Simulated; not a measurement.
# PbCs2Cl6, r2SCAN: a self-consistent calculation at fixed positions

Program: an electronic-structure code (development build), plane waves with its own PAW datasets. The cell is a known structure type with other elements put in, then strained and with its atoms displaced. It was generated, and needn't be a real material.

## Input

Lengths are in Å, energies in eV and positions fractional. Keys for the starting density, mixing and convergence are left out.

```yaml
crystal:
  lattice:
    - [0.06279, 5.217523, 5.207835]
    - [5.327157, -0.0383, 5.308925]
    - [5.302917, 5.294373, -0.01406]
  atoms:
    - { symbol: Pb, position: [0.983492, 0.015922, 0.990438] }
    - { symbol: Cs, position: [0.239619, 0.247631, 0.253008] }
    - { symbol: Cs, position: [0.730331, 0.760159, 0.754063] }
    - { symbol: Cl, position: [0.733157, 0.253245, 0.261374] }
    - { symbol: Cl, position: [0.257501, 0.753677, 0.235735] }
    - { symbol: Cl, position: [0.252512, 0.76847, 0.757355] }
    - { symbol: Cl, position: [0.748814, 0.235006, 0.774334] }
    - { symbol: Cl, position: [0.253669, 0.247818, 0.761596] }
    - { symbol: Cl, position: [0.741494, 0.752772, 0.258186] }
kpoints:
  mp_grid: { grid: [3, 3, 3], shift: [0.5, 0.0, 0.5] }
magnetization:
  spin_polarized: false
scf:
  occupations: { method: fermi_dirac }
  lower_state_search: "off"
hamiltonian:
  pseudopotentials: { kind: paw }
  xc: r2scan
basis:
  ecutwfc: 500
```

## Result

- Free energy: -29807.9168 eV per cell, -3311.9908 eV per atom (its zero depends on the PAW datasets)
- Energy extrapolated to zero smearing: -29807.9163 eV per cell
- Valence electrons: 74
- k-points at the start of the run: 14
- Spin: not polarised

Electrons near each atom are the smooth valence density's integral over a sphere (radii in Å: Pb 1.40, Cs 1.40, Cl 1.28). The spheres may overlap, only waves up to 11 Å⁻¹ are summed, and the values aren't ionic charges.

| Atom | Electrons |
|---|---|
| Pb 1 | 11.87 |
| Cs 2 | 6.67 |
| Cs 3 | 6.68 |
| Cl 4 | 6.15 |
| Cl 5 | 6.14 |
| Cl 6 | 6.19 |
| Cl 7 | 6.23 |
| Cl 8 | 6.16 |
| Cl 9 | 6.16 |

Long-wave Fourier components of the smooth valence density, as the integral over the cell of the density times exp(-iG·r), in electrons:

| h k l | d, Å | Re | Im |
|---|---|---|---|
| 0 1 0 | 6.154 | 13.5 | -1.09 |
| 0 0 1 | 6.116 | 12.9 | 0.52 |
| 1 1 1 | 6.094 | 12.4 | 0.52 |
| 1 0 0 | 5.998 | 9.47 | 1.03 |
| 0 1 1 | 5.283 | 10.2 | 0.89 |
| 1 0 1 | 5.274 | 10.1 | 0.80 |
| 1 1 0 | 5.264 | 9.97 | -1.04 |
| 0 1 -1 | 3.767 | 8.47 | -2.70 |
| 1 2 1 | 3.760 | 8.55 | 1.87 |
| 1 1 2 | 3.747 | 8.49 | 2.02 |
| 1 -1 0 | 3.718 | 8.06 | 2.44 |
| 1 0 -1 | 3.698 | 8.10 | -0.16 |
| 2 1 1 | 3.686 | 7.87 | 2.97 |
| 1 2 0 | 3.208 | 9.83 | -0.83 |

This state isn't known to be the ground state.
